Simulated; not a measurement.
# LuS2Rb, r2SCAN: a self-consistent calculation at fixed positions

Program: an electronic-structure code (development build), plane waves with its own PAW datasets. The cell is strained, with displaced atoms. It was generated, and needn't be a real material.

## Input

Lengths are in Å, energies in eV and positions fractional. Keys for the starting density, mixing and convergence are left out.

```yaml
crystal:
  lattice:
    - [1.987259, 3.486241, 0.001285]
    - [-2.01715, 3.503499, -0.005484]
    - [0.022875, -2.334537, 7.691041]
  atoms:
    - { symbol: Lu, position: [0.507347, 0.570202, 0.51561] }
    - { symbol: S, position: [0.188208, 0.260015, 0.682329] }
    - { symbol: S, position: [0.652143, 0.776938, 0.287165] }
    - { symbol: Rb, position: [0.993936, 0.99855, 0.978521] }
kpoints:
  mp_grid: { grid: [5, 5, 3], shift: [0.0, 0.5, 0.5] }
magnetization:
  spin_polarized: false
scf:
  occupations: { method: fermi_dirac }
  lower_state_search: "off"
hamiltonian:
  pseudopotentials: { kind: paw }
  xc: r2scan
basis:
  ecutwfc: 500
```

## Result

- Free energy: -19841.0113 eV per cell, -4960.2528 eV per atom (its zero depends on the PAW datasets)
- Energy extrapolated to zero smearing: -19841.0113 eV per cell
- Valence electrons: 46
- k-points at the start of the run: 38
- Spin: not polarised

Electrons near each atom are the smooth valence density's integral over a sphere (radii in Å: Lu 1.40, S 1.32, Rb 1.40). The spheres may overlap, only waves up to 11 Å⁻¹ are summed, and the values aren't ionic charges.

| Atom | Electrons |
|---|---|
| Lu 1 | 22.87 |
| S 2 | 5.51 |
| S 3 | 5.37 |
| Rb 4 | 7.49 |

Long-wave Fourier components of the smooth valence density, as its integral over the cell times exp(-iG·r), in electrons:

| h k l | d, Å | Re | Im |
|---|---|---|---|
| 0 0 1 | 7.690 | -18.9 | 2.87 |
| 0 0 2 | 3.845 | 18.2 | -3.46 |
| 1 1 -1 | 3.456 | -9.69 | 7.36 |
| 0 1 0 | 3.446 | -11.4 | 7.86 |
| 1 0 0 | 3.425 | -14.1 | 0.67 |
| 1 1 0 | 3.344 | 14.9 | -10.8 |
| 0 1 -1 | 3.341 | 15.8 | -5.44 |
| 1 0 -1 | 3.313 | 17.5 | -1.80 |
| 1 1 -2 | 2.990 | 24.4 | -5.05 |
| 0 1 1 | 2.980 | 23.8 | -8.28 |
| 1 0 1 | 2.971 | 25.3 | 1.20 |
| 0 1 -2 | 2.787 | -9.72 | 2.23 |
| 1 1 1 | 2.784 | -8.88 | 10.4 |
| 1 0 -2 | 2.766 | -9.51 | -2.28 |

This state isn't known to be the ground state.
